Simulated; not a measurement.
# N8Ca4Sb8, PBE: a self-consistent calculation at fixed positions

Program: an electronic-structure code (development build), plane waves with its own PAW datasets. The cell is a slab in vacuum. It was generated, and needn't be a real material.

## Input

Lengths are in Å, energies in eV and positions fractional. Keys for the starting density, mixing and convergence are left out.

```yaml
crystal:
  lattice:
    - [4.394839, 0.0, 0.0]
    - [0.026819, -7.395713, 0.0]
    - [0.0, 0.0, 29.25265547]
  atoms:
    - { symbol: "N", position: [0.915681, 0.636164, 0.34887781] }
    - { symbol: "N", position: [0.427938, 0.632701, 0.47921938] }
    - { symbol: "N", position: [0.923684, 0.628509, 0.60902383] }
    - { symbol: "N", position: [0.42693, 0.616102, 0.73667891] }
    - { symbol: "N", position: [0.40878, 0.368715, 0.30515221] }
    - { symbol: "N", position: [0.920141, 0.367693, 0.43657155] }
    - { symbol: "N", position: [0.426254, 0.361037, 0.56187265] }
    - { symbol: "N", position: [0.940664, 0.36619, 0.69245676] }
    - { symbol: Ca, position: [0.914548, 0.995847, 0.26332109] }
    - { symbol: Ca, position: [0.419949, 0.992181, 0.39137306] }
    - { symbol: Ca, position: [0.946923, 0.999226, 0.52092615] }
    - { symbol: Ca, position: [0.435467, 0.998047, 0.65045277] }
    - { symbol: Sb, position: [0.931588, 0.248911, 0.35002526] }
    - { symbol: Sb, position: [0.43517, 0.249236, 0.47815749] }
    - { symbol: Sb, position: [0.918614, 0.258776, 0.60692209] }
    - { symbol: Sb, position: [0.447346, 0.258987, 0.73387336] }
    - { symbol: Sb, position: [0.4122, 0.739406, 0.30647429] }
    - { symbol: Sb, position: [0.940065, 0.741753, 0.43601503] }
    - { symbol: Sb, position: [0.422848, 0.739088, 0.56392941] }
    - { symbol: Sb, position: [0.934851, 0.750294, 0.69196197] }
kpoints:
  mp_grid: { grid: [4, 3, 1], shift: [0.0, 0.5, 0.0] }
magnetization:
  spin_polarized: false
scf:
  occupations: { method: fermi_dirac }
hamiltonian:
  pseudopotentials: { kind: paw }
  xc: pbe
basis:
  ecutwfc: 420
efield:
  axis: 3
  dipole_correction: true
```

## Result

- Free energy: -62189.9862 eV per cell, -3109.4993 eV per atom (its zero depends on the PAW datasets)
- Energy extrapolated to zero smearing: -62189.7702 eV per cell
- Valence electrons: 200
- k-points at the start of the run: 7
- Spin: not polarised

Electrons near each atom are the smooth valence density's integral over a sphere (radii in Å: N 1.02, Ca 1.40, Sb 1.40). The spheres may overlap, only waves up to 11 Å⁻¹ are summed, and the values aren't ionic charges.

| Atom | Electrons |
|---|---|
| N 1 | 4.28 |
| N 2 | 4.29 |
| N 3 | 4.30 |
| N 4 | 4.22 |
| N 5 | 4.24 |
| N 6 | 4.28 |
| N 7 | 4.30 |
| N 8 | 4.30 |
| Ca 9 | 8.34 |
| Ca 10 | 8.47 |
| Ca 11 | 8.46 |
| Ca 12 | 8.47 |
| Sb 13 | 12.85 |
| Sb 14 | 12.87 |
| Sb 15 | 12.85 |
| Sb 16 | 12.78 |
| Sb 17 | 12.92 |
| Sb 18 | 12.86 |
| Sb 19 | 12.85 |
| Sb 20 | 12.79 |

Long-wave Fourier components of the smooth valence density, as its integral over the cell times exp(-iG·r), in electrons:

| h k l | d, Å | Re | Im |
|---|---|---|---|
| 0 0 1 | 29.253 | -124 | 6.49 |
| 0 0 2 | 14.626 | -5.66 | 0.28 |
| 0 0 3 | 9.751 | 40.9 | -6.75 |
| 0 1 0 | 7.396 | 5.04 | 0.42 |
| 0 0 4 | 7.313 | 6.04 | -1.07 |
| 0 1 1 | 7.170 | 4.34 | -9.74 |
| 0 1 -1 | 7.170 | -10.6 | 7.85 |
| 0 1 2 | 6.600 | 0.37 | -0.38 |
| 0 1 -2 | 6.600 | 0.58 | -0.37 |
| 0 1 3 | 5.893 | -7.23 | 11.0 |
| 0 1 -3 | 5.893 | 7.42 | -5.04 |
| 0 0 5 | 5.851 | -26.4 | 8.30 |
| 0 1 4 | 5.200 | -1.91 | 2.89 |
| 0 1 -4 | 5.200 | -0.24 | -2.02 |

This state isn't known to be the ground state.
